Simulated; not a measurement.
# La4Ni4O12, PBE +U: a self-consistent calculation at fixed positions

Program: an electronic-structure code (development build), plane waves with its own PAW datasets. The cell is a known structure type with other elements put in, at an estimated volume. It was generated, and needn't be a real material.

## Input

Lengths are in Å, energies in eV and positions fractional. Keys for the starting density, mixing and convergence are left out.

```yaml
crystal:
  lattice:
    - [2.83526147, -1.6369374, 9.1896244]
    - [-2.83526147, 1.6369374, 4.5948122]
    - [2.83526147, 4.91081219, 0.0]
  atoms:
    - { symbol: La, position: [0.25, 0.25, 0.0] }
    - { symbol: La, position: [0.75, 0.25, 0.5] }
    - { symbol: La, position: [0.25, 0.75, 0.5] }
    - { symbol: La, position: [0.75, 0.75, 0.0] }
    - { symbol: Ni, position: [0.0, 0.0, 0.0] }
    - { symbol: Ni, position: [0.5, 0.0, 0.5] }
    - { symbol: Ni, position: [0.0, 0.5, 0.5] }
    - { symbol: Ni, position: [0.5, 0.5, 0.0] }
    - { symbol: O, position: [0.02893, 0.19204, 0.27893] }
    - { symbol: O, position: [0.52893, 0.19204, 0.77893] }
    - { symbol: O, position: [0.47102, 0.30786, 0.27898] }
    - { symbol: O, position: [0.97102, 0.30786, 0.77898] }
    - { symbol: O, position: [0.24995, 0.75, 0.94209] }
    - { symbol: O, position: [0.74995, 0.75, 0.44209] }
    - { symbol: O, position: [0.47107, 0.80796, 0.22107] }
    - { symbol: O, position: [0.97107, 0.80796, 0.72107] }
    - { symbol: O, position: [0.02898, 0.69214, 0.22102] }
    - { symbol: O, position: [0.52898, 0.69214, 0.72102] }
    - { symbol: O, position: [0.25005, 0.25, 0.55791] }
    - { symbol: O, position: [0.75005, 0.25, 0.05791] }
kpoints:
  mp_grid: { grid: [3, 4, 3], shift: [0.5, 0.0, 0.5] }
magnetization:
  spin_polarized: true
scf:
  occupations: { method: fermi_dirac }
hamiltonian:
  pseudopotentials: { kind: paw }
  xc: pbe
  hubbard: { projectors: atomic, sites: [{ species: Ni, l: d, u_eff: 2.84 }] }
basis:
  ecutwfc: 420
```

## Result

- Free energy: -55176.0242 eV per cell, -2758.8012 eV per atom (its zero depends on the PAW datasets)
- Energy extrapolated to zero smearing: -55175.9733 eV per cell
- Valence electrons: 188
- k-points at the start of the run: 19 (the crystal's symmetry wasn't imposed)
- Spin: collinear
- Total spin moment of the cell: about -4.0 μB

Electrons near each atom are the smooth valence density's integral over a sphere (radii in Å: La 1.40, Ni 1.38, O 0.95). The spheres may overlap, only waves up to 11 Å⁻¹ are summed, and the values aren't ionic charges. The spin moments are the program's own, from other spheres that don't overlap.

| Atom | Electrons | Spin moment, μB |
|---|---|---|
| La 1 | 8.04 | 0.00 |
| La 2 | 8.04 | 0.00 |
| La 3 | 8.04 | 0.00 |
| La 4 | 8.04 | 0.00 |
| Ni 5 | 17.83 | -1.08 |
| Ni 6 | 17.83 | -1.08 |
| Ni 7 | 17.83 | -1.08 |
| Ni 8 | 17.83 | -1.08 |
| O 9 | 5.60 | 0.04 |
| O 10 | 5.60 | 0.04 |
| O 11 | 5.60 | 0.04 |
| O 12 | 5.60 | 0.04 |
| O 13 | 5.60 | 0.04 |
| O 14 | 5.60 | 0.04 |
| O 15 | 5.60 | 0.04 |
| O 16 | 5.60 | 0.04 |
| O 17 | 5.60 | 0.04 |
| O 18 | 5.60 | 0.04 |
| O 19 | 5.60 | 0.04 |
| O 20 | 5.60 | 0.04 |

Long-wave Fourier components of the smooth valence density, as its integral over the cell times exp(-iG·r), in electrons:

| h k l | d, Å | Re | Im |
|---|---|---|---|
| 2 1 0 | 4.595 | 0.04 | 0.00 |
| 2 0 0 | 3.999 | 54.2 | 0.00 |
| 1 1 -1 | 3.999 | 54.2 | 0.00 |
| 1 1 1 | 3.999 | 54.2 | 0.00 |
| 1 -1 1 | 2.835 | 47.2 | 0.00 |
| 1 -1 -1 | 2.835 | 47.2 | 0.00 |
| 0 0 2 | 2.835 | 47.2 | 0.00 |
| 2 2 0 | 2.821 | 51.4 | 0.00 |
| 3 1 1 | 2.821 | 51.4 | 0.00 |
| 3 1 -1 | 2.821 | 51.4 | 0.00 |
| 1 2 -1 | 2.413 | 20.8 | 0.00 |
| 3 0 1 | 2.413 | -20.8 | 0.00 |
| 1 2 1 | 2.413 | -20.8 | 0.00 |
| 3 0 -1 | 2.413 | 20.8 | 0.00 |

This state isn't known to be the ground state.
